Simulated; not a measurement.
# H4O8S2, PBEsol: a self-consistent calculation at fixed positions

Program: an electronic-structure code (development build), plane waves with its own PAW datasets. The cell is strained, with displaced atoms. It was generated, and needn't be a real material.

## Input

Lengths are in Å, energies in eV and positions fractional. Keys for the starting density, mixing and convergence are left out.

```yaml
crystal:
  lattice:
    - [3.986689, 2.536738, -0.0348]
    - [4.039858, -2.622614, 0.14304]
    - [-1.00941, -2.273668, -7.67507]
  atoms:
    - { symbol: H, position: [0.3404, 0.809288, 0.85429] }
    - { symbol: H, position: [0.847682, 0.508772, 0.648131] }
    - { symbol: H, position: [0.658905, 0.195924, 0.146848] }
    - { symbol: H, position: [0.153352, 0.4866, 0.352405] }
    - { symbol: O, position: [0.607045, 0.90829, 0.824575] }
    - { symbol: O, position: [0.770209, 0.227151, 0.673325] }
    - { symbol: O, position: [0.400409, 0.09609, 0.177574] }
    - { symbol: O, position: [0.245131, 0.769128, 0.329664] }
    - { symbol: S, position: [0.82885, 0.921223, 0.748765] }
    - { symbol: S, position: [0.176321, 0.075189, 0.248164] }
    - { symbol: O, position: [0.170905, 0.753115, 0.880785] }
    - { symbol: O, position: [0.868013, 0.710065, 0.624686] }
    - { symbol: O, position: [0.835517, 0.243771, 0.122221] }
    - { symbol: O, position: [0.134959, 0.281641, 0.380834] }
kpoints:
  mp_grid: { grid: [5, 4, 3], shift: [0.5, 0.5, 0.5] }
magnetization:
  spin_polarized: false
scf:
  occupations: { method: fermi_dirac, width: 0.024 }
  lower_state_search: "off"
hamiltonian:
  pseudopotentials: { kind: paw }
  xc: pbesol
basis:
  ecutwfc: 420
```

## Result

- Free energy: -6314.4798 eV per cell, -451.0343 eV per atom (its zero depends on the PAW datasets)
- Energy extrapolated to zero smearing: -6314.4798 eV per cell
- Valence electrons: 64
- k-points at the start of the run: 30
- Spin: not polarised

Electrons near each atom are the smooth valence density's integral over a sphere (radii in Å: H 0.66, O 0.95, S 1.32). The spheres may overlap, only waves up to 11 Å⁻¹ are summed, and the values aren't ionic charges.

| Atom | Electrons |
|---|---|
| H 1 | 0.93 |
| H 2 | 0.87 |
| H 3 | 0.92 |
| H 4 | 0.83 |
| O 5 | 6.11 |
| O 6 | 5.91 |
| O 7 | 6.11 |
| O 8 | 5.90 |
| S 9 | 10.75 |
| S 10 | 10.64 |
| O 11 | 6.00 |
| O 12 | 6.16 |
| O 13 | 6.02 |
| O 14 | 6.09 |

Long-wave Fourier components of the smooth valence density, as its integral over the cell times exp(-iG·r), in electrons:

| h k l | d, Å | Re | Im |
|---|---|---|---|
| 0 0 1 | 7.735 | -0.21 | 0.08 |
| 0 1 0 | 4.341 | 13.6 | -0.12 |
| 1 0 -1 | 4.161 | 13.8 | -0.49 |
| 1 0 0 | 4.123 | 7.69 | -0.08 |
| 0 1 1 | 4.035 | -8.09 | -0.01 |
| 1 1 0 | 3.971 | 0.06 | -0.25 |
| 0 0 2 | 3.867 | -17.7 | 0.09 |
| 1 1 -1 | 3.760 | 16.8 | 0.47 |
| 0 1 -1 | 3.577 | 18.9 | 0.24 |
| 1 1 1 | 3.341 | -7.13 | 0.35 |
| 1 0 -2 | 3.332 | -17.9 | 0.07 |
| 1 0 1 | 3.273 | -22.6 | 0.76 |
| 0 1 2 | 3.113 | -21.9 | 0.19 |
| 1 1 -2 | 2.996 | 0.46 | -0.23 |

This state isn't known to be the ground state.
